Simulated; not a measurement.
# Ba2YCu3O7, BLYP +U: a self-consistent calculation at fixed positions

Program: an electronic-structure code (development build), plane waves with its own PAW datasets. The cell matches entry 1001455 of the Crystallography Open Database, at 0.985 times its volume per atom.

## Input

Lengths are in Å, energies in eV and positions fractional. Keys for the starting density, mixing and convergence are left out.

```yaml
crystal:
  lattice:
    - [3.794373, 0.0, 0.0]
    - [0.0, 3.861126, 0.0]
    - [0.0, 0.0, 11.5793]
  atoms:
    - { symbol: Ba, position: [0.5, 0.5, 0.1827] }
    - { symbol: Ba, position: [0.5, 0.5, 0.8173] }
    - { symbol: "Y", position: [0.5, 0.5, 0.5] }
    - { symbol: Cu, position: [0.0, 0.0, 0.0] }
    - { symbol: Cu, position: [0.0, 0.0, 0.3545] }
    - { symbol: Cu, position: [0.0, 0.0, 0.6455] }
    - { symbol: O, position: [0.0, 0.0, 0.1588] }
    - { symbol: O, position: [0.0, 0.0, 0.8412] }
    - { symbol: O, position: [0.5, 0.0, 0.3775] }
    - { symbol: O, position: [0.5, 0.0, 0.6225] }
    - { symbol: O, position: [0.0, 0.5, 0.377] }
    - { symbol: O, position: [0.0, 0.5, 0.623] }
    - { symbol: O, position: [0.0, 0.5, 0.0] }
kpoints:
  mp_grid: { grid: [5, 5, 2], shift: [0.5, 0.5, 0.0] }
magnetization:
  spin_polarized: false
scf:
  occupations: { method: fermi_dirac }
  lower_state_search: "off"
hamiltonian:
  pseudopotentials: { kind: paw }
  xc: blyp
  hubbard:
    projectors: all-electron-ortho-atomic
    sites: [{ species: Cu, l: d, u_eff: 1.31 }]
basis:
  ecutwfc: 420
```

## Result

- Free energy: -39691.9425 eV per cell, -3053.2263 eV per atom (its zero depends on the PAW datasets)
- Energy extrapolated to zero smearing: -39691.8601 eV per cell
- Valence electrons: 130
- k-points at the start of the run: 18
- Spin: not polarised

Electrons near each atom are the smooth valence density's integral over a sphere (radii in Å: Ba 1.40, Y 1.40, Cu 1.40, O 0.95). The spheres may overlap, only waves up to 11 Å⁻¹ are summed, and the values aren't ionic charges.

| Atom | Electrons |
|---|---|
| Ba 1 | 7.40 |
| Ba 2 | 7.40 |
| Y 3 | 9.00 |
| Cu 4 | 19.49 |
| Cu 5 | 19.26 |
| Cu 6 | 19.26 |
| O 7 | 5.67 |
| O 8 | 5.67 |
| O 9 | 5.72 |
| O 10 | 5.72 |
| O 11 | 5.72 |
| O 12 | 5.72 |
| O 13 | 5.63 |

Eigenvalues of the Hubbard occupation matrices (for one spin):

- Cu 4 3d: 0.71 0.96 0.99 0.99 1.00
- Cu 5 3d: 0.76 0.96 0.99 0.99 1.00
- Cu 6 3d: 0.76 0.96 0.99 0.99 1.00

Long-wave Fourier components of the smooth valence density, as its integral over the cell times exp(-iG·r), in electrons:

| h k l | d, Å | Re | Im |
|---|---|---|---|
| 0 0 1 | 11.579 | -11.5 | 0.00 |
| 0 0 2 | 5.790 | 9.09 | 0.00 |
| 0 1 0 | 3.861 | 35.8 | 0.00 |
| 0 0 3 | 3.860 | 37.4 | 0.00 |
| 1 0 0 | 3.794 | 46.2 | 0.00 |
| 0 1 1 | 3.663 | -0.54 | 0.00 |
| 0 1 -1 | 3.663 | -0.54 | 0.00 |
| 1 0 1 | 3.606 | 9.60 | 0.00 |
| 1 0 -1 | 3.606 | 9.60 | 0.00 |
| 0 1 2 | 3.212 | -1.84 | 0.00 |
| 0 1 -2 | 3.212 | -1.84 | 0.00 |
| 1 0 2 | 3.174 | 7.44 | 0.00 |
| 1 0 -2 | 3.174 | 7.44 | 0.00 |
| 0 0 4 | 2.895 | -25.4 | 0.00 |

This state isn't known to be the ground state.
